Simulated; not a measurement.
# Zn2GaAsS4, r2SCAN: a self-consistent calculation at fixed positions

Program: an electronic-structure code (development build), plane waves with its own PAW datasets. The cell is a known structure type with other elements put in, at an estimated volume. It was generated, and needn't be a real material.

## Input

Lengths are in Å, energies in eV and positions fractional. Keys for the starting density, mixing and convergence are left out.

```yaml
crystal:
  lattice:
    - [0.0, 5.460207, 0.0]
    - [5.460207, 0.0, 0.0]
    - [2.730103, 2.730103, -5.390002]
  atoms:
    - { symbol: Zn, position: [0.75, 0.25, 0.5] }
    - { symbol: Zn, position: [0.25, 0.75, 0.5] }
    - { symbol: Ga, position: [0.0, 0.0, 0.0] }
    - { symbol: As, position: [0.5, 0.5, 0.0] }
    - { symbol: S, position: [0.62745, 0.62745, 0.25288] }
    - { symbol: S, position: [0.37255, 0.88033, 0.74712] }
    - { symbol: S, position: [0.11967, 0.11967, 0.25288] }
    - { symbol: S, position: [0.88033, 0.37255, 0.74712] }
kpoints:
  mp_grid: { grid: [4, 4, 4], shift: [0.0, 0.0, 0.5] }
magnetization:
  spin_polarized: false
scf:
  occupations: { method: gaussian, width: 0.0152 }
  lower_state_search: "off"
hamiltonian:
  pseudopotentials: { kind: paw }
  xc: r2scan
basis:
  ecutwfc: 500
```

## Result

- Free energy: -18931.0539 eV per cell, -2366.3817 eV per atom (its zero depends on the PAW datasets)
- Energy extrapolated to zero smearing: -18931.0539 eV per cell
- Valence electrons: 76
- k-points at the start of the run: 11
- Spin: not polarised

Electrons near each atom are the smooth valence density's integral over a sphere (radii in Å: Zn 1.40, Ga 1.40, As 1.40, S 1.32). The spheres may overlap, only waves up to 11 Å⁻¹ are summed, and the values aren't ionic charges.

| Atom | Electrons |
|---|---|
| Zn 1 | 11.43 |
| Zn 2 | 11.43 |
| Ga 3 | 12.27 |
| As 4 | 14.14 |
| S 5 | 5.47 |
| S 6 | 5.47 |
| S 7 | 5.47 |
| S 8 | 5.47 |

Long-wave Fourier components of the smooth valence density, as its integral over the cell times exp(-iG·r), in electrons:

| h k l | d, Å | Re | Im |
|---|---|---|---|
| 0 0 1 | 5.390 | 2.89 | 0.00 |
| 0 1 0 | 4.871 | -1.23 | 0.00 |
| 0 1 1 | 4.871 | -1.23 | 0.00 |
| 1 0 0 | 4.871 | -1.23 | 0.00 |
| 1 0 1 | 4.871 | -1.23 | 0.00 |
| 1 -1 0 | 3.861 | 2.90 | 0.00 |
| 1 1 1 | 3.861 | 2.90 | 0.00 |
| 1 1 2 | 3.139 | 36.7 | 11.3 |
| 1 -1 1 | 3.139 | 36.7 | -11.3 |
| 1 -1 -1 | 3.139 | 36.7 | 11.3 |
| 1 1 0 | 3.139 | 36.7 | -11.3 |
| 0 1 2 | 3.002 | -1.15 | 0.00 |
| 0 1 -1 | 3.002 | -1.15 | 0.00 |
| 1 0 2 | 3.002 | -1.15 | 0.00 |

This state isn't known to be the ground state.
